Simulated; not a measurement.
# P4Cu4Hf4Se, PBE: a self-consistent calculation at fixed positions

Program: an electronic-structure code (development build), plane waves with its own PAW datasets. The cell is a crystal's, with a point defect. It was generated, and needn't be a real material.

## Input

Lengths are in Å, energies in eV and positions fractional. Keys for the starting density, mixing and convergence are left out.

```yaml
crystal:
  lattice:
    - [3.997348, 6.613374, 0.056256]
    - [-3.747975, 6.469398, 0.195456]
    - [-0.112855, 0.117822, 6.39732]
  atoms:
    - { symbol: P, position: [0.142934, 0.145239, 0.151462] }
    - { symbol: P, position: [0.175397, 0.667232, 0.237737] }
    - { symbol: P, position: [0.645448, 0.152848, 0.207436] }
    - { symbol: P, position: [0.689689, 0.65085, 0.228553] }
    - { symbol: Cu, position: [0.120037, 0.192024, 0.655429] }
    - { symbol: Cu, position: [0.185249, 0.639038, 0.648408] }
    - { symbol: Cu, position: [0.711517, 0.149396, 0.653798] }
    - { symbol: Cu, position: [0.637298, 0.671439, 0.628089] }
    - { symbol: Hf, position: [0.961967, 0.024351, 0.990404] }
    - { symbol: Hf, position: [0.986004, 0.529154, 0.998735] }
    - { symbol: Hf, position: [0.46212, 0.066632, 0.99851] }
    - { symbol: Hf, position: [0.51297, 0.5213, 0.990229] }
    - { symbol: Se, position: [0.808731, 0.853649, 0.386293] }
kpoints:
  mp_grid: { grid: [3, 3, 3], shift: [0.5, 0.0, 0.5] }
magnetization:
  spin_polarized: false
scf:
  occupations: { method: fermi_dirac }
  lower_state_search: "off"
hamiltonian:
  pseudopotentials: { kind: paw }
  xc: pbe
basis:
  ecutwfc: 420
```

## Result

- Free energy: -97872.4776 eV per cell, -7528.6521 eV per atom (its zero depends on the PAW datasets)
- Energy extrapolated to zero smearing: -97872.3187 eV per cell
- Valence electrons: 216
- k-points at the start of the run: 14
- Spin: not polarised

Electrons near each atom are the smooth valence density's integral over a sphere (radii in Å: P 1.39, Cu 1.40, Hf 1.40, Se 1.40). The spheres may overlap, only waves up to 11 Å⁻¹ are summed, and the values aren't ionic charges.

| Atom | Electrons |
|---|---|
| P 1 | 4.82 |
| P 2 | 4.42 |
| P 3 | 5.01 |
| P 4 | 4.67 |
| Cu 5 | 18.01 |
| Cu 6 | 18.09 |
| Cu 7 | 18.18 |
| Cu 8 | 18.16 |
| Hf 9 | 24.01 |
| Hf 10 | 23.78 |
| Hf 11 | 23.98 |
| Hf 12 | 23.72 |
| Se 13 | 15.10 |

Long-wave Fourier components of the smooth valence density, as its integral over the cell times exp(-iG·r), in electrons:

| h k l | d, Å | Re | Im |
|---|---|---|---|
| 1 0 0 | 6.774 | 9.87 | 20.0 |
| 0 1 0 | 6.548 | 4.49 | 4.34 |
| 1 1 0 | 6.534 | -1.09 | 12.1 |
| 0 0 1 | 6.391 | 43.7 | 35.0 |
| 0 1 1 | 4.693 | 7.60 | -22.9 |
| 1 0 -1 | 4.677 | -11.4 | -9.87 |
| 1 1 1 | 4.660 | 11.3 | 8.46 |
| 1 0 1 | 4.621 | 3.53 | -7.72 |
| 1 1 -1 | 4.483 | -7.47 | -14.8 |
| 0 1 -1 | 4.462 | -14.0 | -9.73 |
| 1 -1 0 | 3.869 | 15.1 | 15.1 |
| 2 1 0 | 3.860 | -9.72 | 13.0 |
| 1 2 0 | 3.735 | -7.84 | 10.1 |
| 2 0 0 | 3.387 | 31.5 | -31.3 |

This state isn't known to be the ground state.
